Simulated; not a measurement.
# Ti4Cd2Si4, r2SCAN: a self-consistent calculation at fixed positions

Program: an electronic-structure code (development build), plane waves with its own PAW datasets. The cell is a known structure type with other elements put in, at an estimated volume. It was generated, and needn't be a real material.

## Input

Lengths are in Å, energies in eV and positions fractional. Keys for the starting density, mixing and convergence are left out.

```yaml
crystal:
  lattice:
    - [6.824318, 0.0, 0.0]
    - [0.0, 6.824318, 0.0]
    - [0.0, 0.0, 3.689852]
  atoms:
    - { symbol: Ti, position: [0.18, 0.68, 0.5] }
    - { symbol: Ti, position: [0.32, 0.18, 0.5] }
    - { symbol: Ti, position: [0.82, 0.32, 0.5] }
    - { symbol: Ti, position: [0.68, 0.82, 0.5] }
    - { symbol: Cd, position: [0.0, 0.0, 0.0] }
    - { symbol: Cd, position: [0.5, 0.5, 0.0] }
    - { symbol: Si, position: [0.389, 0.889, 0.0] }
    - { symbol: Si, position: [0.111, 0.389, 0.0] }
    - { symbol: Si, position: [0.611, 0.111, 0.0] }
    - { symbol: Si, position: [0.889, 0.611, 0.0] }
kpoints:
  mp_grid: { grid: [3, 3, 5], shift: [0.0, 0.0, 0.0] }
magnetization:
  spin_polarized: false
scf:
  occupations: { method: cold, width: 0.2929 }
  lower_state_search: "off"
hamiltonian:
  pseudopotentials: { kind: paw }
  xc: r2scan
basis:
  ecutwfc: 500
```

## Result

- Free energy: -29113.1602 eV per cell, -2911.3160 eV per atom (its zero depends on the PAW datasets)
- Energy extrapolated to zero smearing: -29113.1346 eV per cell
- Valence electrons: 104
- k-points at the start of the run: 9
- Spin: not polarised

Electrons near each atom are the smooth valence density's integral over a sphere (radii in Å: Ti 1.40, Cd 1.40, Si 1.40). The spheres may overlap, only waves up to 11 Å⁻¹ are summed, and the values aren't ionic charges.

| Atom | Electrons |
|---|---|
| Ti 1 | 10.75 |
| Ti 2 | 10.75 |
| Ti 3 | 10.75 |
| Ti 4 | 10.75 |
| Cd 5 | 18.89 |
| Cd 6 | 18.89 |
| Si 7 | 3.70 |
| Si 8 | 3.70 |
| Si 9 | 3.70 |
| Si 10 | 3.70 |

Long-wave Fourier components of the smooth valence density, as its integral over the cell times exp(-iG·r), in electrons:

| h k l | d, Å | Re | Im |
|---|---|---|---|
| 1 1 0 | 4.825 | 20.9 | 0.00 |
| 1 -1 0 | 4.825 | 20.9 | 0.00 |
| 0 0 1 | 3.690 | 3.67 | 0.00 |
| 0 2 0 | 3.412 | 9.91 | 0.00 |
| 2 0 0 | 3.412 | 9.91 | 0.00 |
| 1 2 0 | 3.052 | -17.6 | 0.00 |
| 1 -2 0 | 3.052 | 17.6 | 0.00 |
| 2 1 0 | 3.052 | 17.6 | 0.00 |
| 2 -1 0 | 3.052 | -17.6 | 0.00 |
| 1 1 1 | 2.931 | 29.2 | 0.00 |
| 1 1 -1 | 2.931 | 29.2 | 0.00 |
| 1 -1 1 | 2.931 | 29.2 | 0.00 |
| 1 -1 -1 | 2.931 | 29.2 | 0.00 |
| 0 2 1 | 2.505 | 39.5 | 0.00 |

This state isn't known to be the ground state.
